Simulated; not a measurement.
# Ru8Fe8, a composed functional: a self-consistent calculation at fixed positions

Program: an electronic-structure code (development build), plane waves with its own PAW datasets. The system is an isolated atom, molecule or cluster in a periodic box.

## Input

Lengths are in Å, energies in eV and positions fractional. Keys for the starting density, mixing and convergence are left out.

```yaml
crystal:
  lattice:
    - [16.724122, 0.0, 0.0]
    - [0.0, 16.724122, 0.0]
    - [0.0, 0.0, 16.724122]
  atoms:
    - { symbol: Ru, position: [0.5, 0.5, 0.5] }
    - { symbol: Fe, position: [0.583885545, 0.583885545, 0.416114455] }
    - { symbol: Fe, position: [0.416114455, 0.416114455, 0.583885545] }
    - { symbol: Ru, position: [0.33222891, 0.5, 0.5] }
    - { symbol: Fe, position: [0.416114455, 0.583885545, 0.583885545] }
    - { symbol: Fe, position: [0.416114455, 0.416114455, 0.416114455] }
    - { symbol: Ru, position: [0.5, 0.5, 0.66777109] }
    - { symbol: Fe, position: [0.583885545, 0.583885545, 0.583885545] }
    - { symbol: Fe, position: [0.583885545, 0.416114455, 0.416114455] }
    - { symbol: Ru, position: [0.5, 0.5, 0.33222891] }
    - { symbol: Fe, position: [0.583885545, 0.416114455, 0.583885545] }
    - { symbol: Ru, position: [0.5, 0.33222891, 0.5] }
    - { symbol: Ru, position: [0.5, 0.66777109, 0.5] }
    - { symbol: Fe, position: [0.416114455, 0.583885545, 0.416114455] }
    - { symbol: Ru, position: [0.66777109, 0.5, 0.5] }
    - { symbol: Ru, position: [0.66777109, 0.5, 0.33222891] }
kpoints:
  mp_grid: { grid: [1, 1, 1], shift: [0.0, 0.0, 0.0] }
magnetization:
  spin_polarized: false
scf:
  occupations: { method: gaussian, width: 0.1138 }
  lower_state_search: "off"
hamiltonian:
  pseudopotentials: { kind: paw }
  xc: { exchange: slater, correlation: pbe }
basis:
  ecutwfc: 420
```

## Result

- Free energy: -80757.2623 eV per cell, -5047.3289 eV per atom (its zero depends on the PAW datasets)
- Energy extrapolated to zero smearing: -80757.0600 eV per cell
- Valence electrons: 256
- k-points at the start of the run: 1
- Spin: not polarised

Electrons near each atom are the smooth valence density's integral over a sphere (radii in Å: Ru 1.40, Fe 1.40). The spheres may overlap, only waves up to 11 Å⁻¹ are summed, and the values aren't ionic charges.

| Atom | Electrons |
|---|---|
| Ru 1 | 15.60 |
| Fe 2 | 15.95 |
| Fe 3 | 15.76 |
| Ru 4 | 15.02 |
| Fe 5 | 15.76 |
| Fe 6 | 15.76 |
| Ru 7 | 15.02 |
| Fe 8 | 15.76 |
| Fe 9 | 15.95 |
| Ru 10 | 15.04 |
| Fe 11 | 15.76 |
| Ru 12 | 15.03 |
| Ru 13 | 15.03 |
| Fe 14 | 15.76 |
| Ru 15 | 15.04 |
| Ru 16 | 14.84 |

Long-wave Fourier components of the smooth valence density, as its integral over the cell times exp(-iG·r), in electrons:

| h k l | d, Å | Re | Im |
|---|---|---|---|
| 0 0 1 | 16.724 | -211 | -13.7 |
| 0 1 0 | 16.724 | -219 | 0.00 |
| 1 0 0 | 16.724 | -211 | 13.7 |
| 0 1 1 | 11.826 | 178 | 13.4 |
| 0 1 -1 | 11.826 | 178 | -13.4 |
| 1 0 1 | 11.826 | 185 | 0.00 |
| 1 0 -1 | 11.826 | 162 | -13.4 |
| 1 1 0 | 11.826 | 178 | -13.4 |
| 1 -1 0 | 11.826 | 178 | -13.4 |
| 1 1 1 | 9.656 | -155 | 0.00 |
| 1 1 -1 | 9.656 | -132 | 13.1 |
| 1 -1 1 | 9.656 | -155 | 0.00 |
| 1 -1 -1 | 9.656 | -132 | 13.1 |
| 0 0 2 | 8.362 | 112 | 12.8 |

This state isn't known to be the ground state.
